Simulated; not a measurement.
# Ge4Yb4Ir4, PBE: a self-consistent calculation at fixed positions

Program: an electronic-structure code (development build), plane waves with its own PAW datasets. The cell is a known structure type with other elements put in, then strained and with its atoms displaced. It was generated, and needn't be a real material.

## Input

Lengths are in Å, energies in eV and positions fractional. Keys for the starting density, mixing and convergence are left out.

```yaml
crystal:
  lattice:
    - [6.815207, -0.000454, -0.000613]
    - [-0.000282, 4.231469, 0.001003]
    - [-0.000683, 0.001798, 7.585609]
  atoms:
    - { symbol: Ge, position: [0.185428, 0.245697, 0.131695] }
    - { symbol: Ge, position: [0.304137, 0.741857, 0.622103] }
    - { symbol: Ge, position: [0.71292, 0.243437, 0.389337] }
    - { symbol: Ge, position: [0.790293, 0.765781, 0.895399] }
    - { symbol: Yb, position: [0.992517, 0.269381, 0.686427] }
    - { symbol: Yb, position: [0.500551, 0.740357, 0.178567] }
    - { symbol: Yb, position: [0.513625, 0.238285, 0.818285] }
    - { symbol: Yb, position: [0.006903, 0.770777, 0.290646] }
    - { symbol: Ir, position: [0.325621, 0.247855, 0.451197] }
    - { symbol: Ir, position: [0.159671, 0.740522, 0.941629] }
    - { symbol: Ir, position: [0.82327, 0.234982, 0.054851] }
    - { symbol: Ir, position: [0.663371, 0.741857, 0.570761] }
kpoints:
  mp_grid: { grid: [3, 4, 3], shift: [0.5, 0.5, 0.0] }
magnetization:
  spin_polarized: false
scf:
  occupations: { method: fermi_dirac }
  lower_state_search: "off"
hamiltonian:
  pseudopotentials: { kind: paw }
  xc: pbe
basis:
  ecutwfc: 420
```

## Result

- Free energy: -120109.4308 eV per cell, -10009.1192 eV per atom (its zero depends on the PAW datasets)
- Energy extrapolated to zero smearing: -120109.1195 eV per cell
- Valence electrons: 220
- k-points at the start of the run: 18
- Spin: not polarised

Electrons near each atom are the smooth valence density's integral over a sphere (radii in Å: Ge 1.40, Yb 1.40, Ir 1.40). The spheres may overlap, only waves up to 11 Å⁻¹ are summed, and the values aren't ionic charges.

| Atom | Electrons |
|---|---|
| Ge 1 | 13.33 |
| Ge 2 | 13.35 |
| Ge 3 | 13.19 |
| Ge 4 | 13.48 |
| Yb 5 | 22.15 |
| Yb 6 | 22.13 |
| Yb 7 | 22.20 |
| Yb 8 | 22.23 |
| Ir 9 | 16.08 |
| Ir 10 | 16.12 |
| Ir 11 | 16.22 |
| Ir 12 | 16.09 |

Long-wave Fourier components of the smooth valence density, as its integral over the cell times exp(-iG·r), in electrons:

| h k l | d, Å | Re | Im |
|---|---|---|---|
| 0 0 1 | 7.586 | 4.68 | 0.56 |
| 1 0 0 | 6.815 | 1.17 | 3.34 |
| 1 0 -1 | 5.070 | 9.14 | 7.70 |
| 1 0 1 | 5.069 | 1.90 | -0.96 |
| 0 1 0 | 4.231 | 1.72 | -0.06 |
| 0 0 2 | 3.793 | -12.9 | -7.21 |
| 0 1 1 | 3.696 | 23.9 | 1.78 |
| 0 1 -1 | 3.695 | -19.4 | 8.45 |
| 1 -1 0 | 3.595 | -2.59 | 4.87 |
| 1 1 0 | 3.595 | 4.08 | 0.21 |
| 2 0 0 | 3.408 | 13.2 | -5.76 |
| 1 0 -2 | 3.314 | 8.29 | 4.01 |
| 1 0 2 | 3.314 | -18.0 | 0.91 |
| 1 -1 -1 | 3.249 | -4.94 | 6.40 |

This state isn't known to be the ground state.
